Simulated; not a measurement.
# Sc6Cl4Si6, PBE: a self-consistent calculation at fixed positions

Program: an electronic-structure code (development build), plane waves with its own PAW datasets. The cell is a slab in vacuum. It was generated, and needn't be a real material.

## Input

Lengths are in Å, energies in eV and positions fractional. Keys for the starting density, mixing and convergence are left out.

```yaml
crystal:
  lattice:
    - [4.154703, 0.0, 0.0]
    - [-0.188822, -9.79306, 0.0]
    - [0.0, 0.0, 22.01817119]
  atoms:
    - { symbol: Sc, position: [0.141139, 0.51352, 0.48893744] }
    - { symbol: Sc, position: [0.175569, 0.566111, 0.66277356] }
    - { symbol: Sc, position: [0.655178, 0.853588, 0.33722645] }
    - { symbol: Sc, position: [0.154016, 0.169214, 0.43772815] }
    - { symbol: Sc, position: [0.150226, 0.876677, 0.55197132] }
    - { symbol: Sc, position: [0.164718, 0.206929, 0.6012088] }
    - { symbol: Cl, position: [0.666467, 0.632641, 0.40503202] }
    - { symbol: Cl, position: [0.153639, 0.408886, 0.36801195] }
    - { symbol: Si, position: [0.648176, 0.014088, 0.62763074] }
    - { symbol: Si, position: [0.650948, 0.084657, 0.52096471] }
    - { symbol: Cl, position: [0.160757, 0.890111, 0.42869301] }
    - { symbol: Cl, position: [0.646588, 0.130634, 0.35584459] }
    - { symbol: Si, position: [0.646708, 0.661403, 0.55866267] }
    - { symbol: Si, position: [0.646826, 0.42931, 0.592757] }
    - { symbol: Si, position: [0.658398, 0.778668, 0.64580461] }
    - { symbol: Si, position: [0.637596, 0.313049, 0.5036217] }
kpoints:
  mp_grid: { grid: [4, 2, 1], shift: [0.5, 0.0, 0.0] }
magnetization:
  spin_polarized: false
scf:
  occupations: { method: fermi_dirac }
hamiltonian:
  pseudopotentials: { kind: paw }
  xc: pbe
basis:
  ecutwfc: 420
efield:
  axis: 3
  dipole_correction: true
```

## Result

- Free energy: -20957.8040 eV per cell, -1309.8628 eV per atom (its zero depends on the PAW datasets)
- Energy extrapolated to zero smearing: -20957.6481 eV per cell
- Valence electrons: 118
- k-points at the start of the run: 4
- Spin: not polarised

Electrons near each atom are the smooth valence density's integral over a sphere (radii in Å: Sc 1.40, Cl 1.28, Si 1.40). The spheres may overlap, only waves up to 11 Å⁻¹ are summed, and the values aren't ionic charges.

| Atom | Electrons |
|---|---|
| Sc 1 | 9.31 |
| Sc 2 | 9.32 |
| Sc 3 | 9.21 |
| Sc 4 | 9.37 |
| Sc 5 | 9.40 |
| Sc 6 | 9.39 |
| Cl 7 | 6.19 |
| Cl 8 | 6.16 |
| Si 9 | 3.32 |
| Si 10 | 3.48 |
| Cl 11 | 6.22 |
| Cl 12 | 6.19 |
| Si 13 | 3.46 |
| Si 14 | 3.43 |
| Si 15 | 3.40 |
| Si 16 | 3.57 |

Long-wave Fourier components of the smooth valence density, as its integral over the cell times exp(-iG·r), in electrons:

| h k l | d, Å | Re | Im |
|---|---|---|---|
| 0 0 1 | 22.018 | -91.9 | -2.32 |
| 0 0 2 | 11.009 | 34.3 | 2.80 |
| 0 1 0 | 9.793 | 2.02 | 1.59 |
| 0 1 1 | 8.948 | -2.76 | -6.83 |
| 0 1 -1 | 8.948 | -0.90 | 9.58 |
| 0 0 3 | 7.339 | 12.9 | -1.08 |
| 0 1 2 | 7.317 | 2.07 | 0.26 |
| 0 1 -2 | 7.317 | 0.04 | -12.5 |
| 0 1 3 | 5.873 | 0.08 | 9.75 |
| 0 1 -3 | 5.873 | 1.55 | 1.40 |
| 0 0 4 | 5.505 | -24.9 | -1.41 |
| 0 2 0 | 4.896 | 2.64 | -3.41 |
| 0 1 4 | 4.798 | -2.42 | -11.4 |
| 0 1 -4 | 4.798 | -5.73 | 13.8 |

This state isn't known to be the ground state.
